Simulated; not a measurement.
# TaO2, r2SCAN: a self-consistent calculation at fixed positions

Program: an electronic-structure code (development build), plane waves with its own PAW datasets. The system is an isolated atom, molecule or cluster in a periodic box.

## Input

Lengths are in Å, energies in eV and positions fractional. Keys for the starting density, mixing and convergence are left out.

```yaml
crystal:
  lattice:
    - [12.833598, 0.0, 0.0]
    - [0.0, 12.833598, 0.0]
    - [0.0, 0.0, 12.833598]
  atoms:
    - { symbol: Ta, position: [0.5, 0.5, 0.5], spin: 1.0 }
    - { symbol: O, position: [0.5, 0.5, 0.673690924] }
    - { symbol: O, position: [0.5, 0.5, 0.326309076] }
kpoints:
  mp_grid: { grid: [1, 1, 1], shift: [0.0, 0.0, 0.0] }
magnetization:
  spin_polarized: true
scf:
  occupations: { method: gaussian, width: 0.0629 }
hamiltonian:
  pseudopotentials: { kind: paw }
  xc: r2scan
basis:
  ecutwfc: 500
```

## Result

- Free energy: -11071.6131 eV per cell, -3690.5377 eV per atom (its zero depends on the PAW datasets)
- Energy extrapolated to zero smearing: -11071.6131 eV per cell
- Valence electrons: 25
- k-points at the start of the run: 1 (the crystal's symmetry wasn't imposed)
- Spin: collinear
- Total spin moment of the cell: about 1.0 μB

Electrons near each atom are the smooth valence density's integral over a sphere (radii in Å: Ta 1.40, O 0.95). The spheres may overlap, only waves up to 11 Å⁻¹ are summed, and the values aren't ionic charges. The spin moments are the program's own, from other spheres that don't overlap.

| Atom | Electrons | Spin moment, μB |
|---|---|---|
| Ta 1 | 10.64 | 1.06 |
| O 2 | 5.32 | -0.81 |
| O 3 | 5.32 | -0.81 |

Long-wave Fourier components of the smooth valence density, as its integral over the cell times exp(-iG·r), in electrons:

| h k l | d, Å | Re | Im |
|---|---|---|---|
| 0 0 1 | 12.834 | -17.4 | 0.00 |
| 0 1 0 | 12.834 | -24.2 | 0.00 |
| 1 0 0 | 12.834 | -24.2 | 0.00 |
| 0 1 1 | 9.075 | 16.9 | 0.00 |
| 0 1 -1 | 9.075 | 16.9 | 0.00 |
| 1 0 1 | 9.075 | 16.9 | 0.00 |
| 1 0 -1 | 9.075 | 16.9 | 0.00 |
| 1 1 0 | 9.075 | 23.5 | 0.00 |
| 1 -1 0 | 9.075 | 23.6 | 0.00 |
| 1 1 1 | 7.410 | -16.3 | 0.00 |
| 1 1 -1 | 7.410 | -16.3 | 0.00 |
| 1 -1 1 | 7.410 | -16.3 | 0.00 |
| 1 -1 -1 | 7.410 | -16.3 | 0.00 |
| 0 0 2 | 6.417 | 3.56 | 0.00 |

This state isn't known to be the ground state.
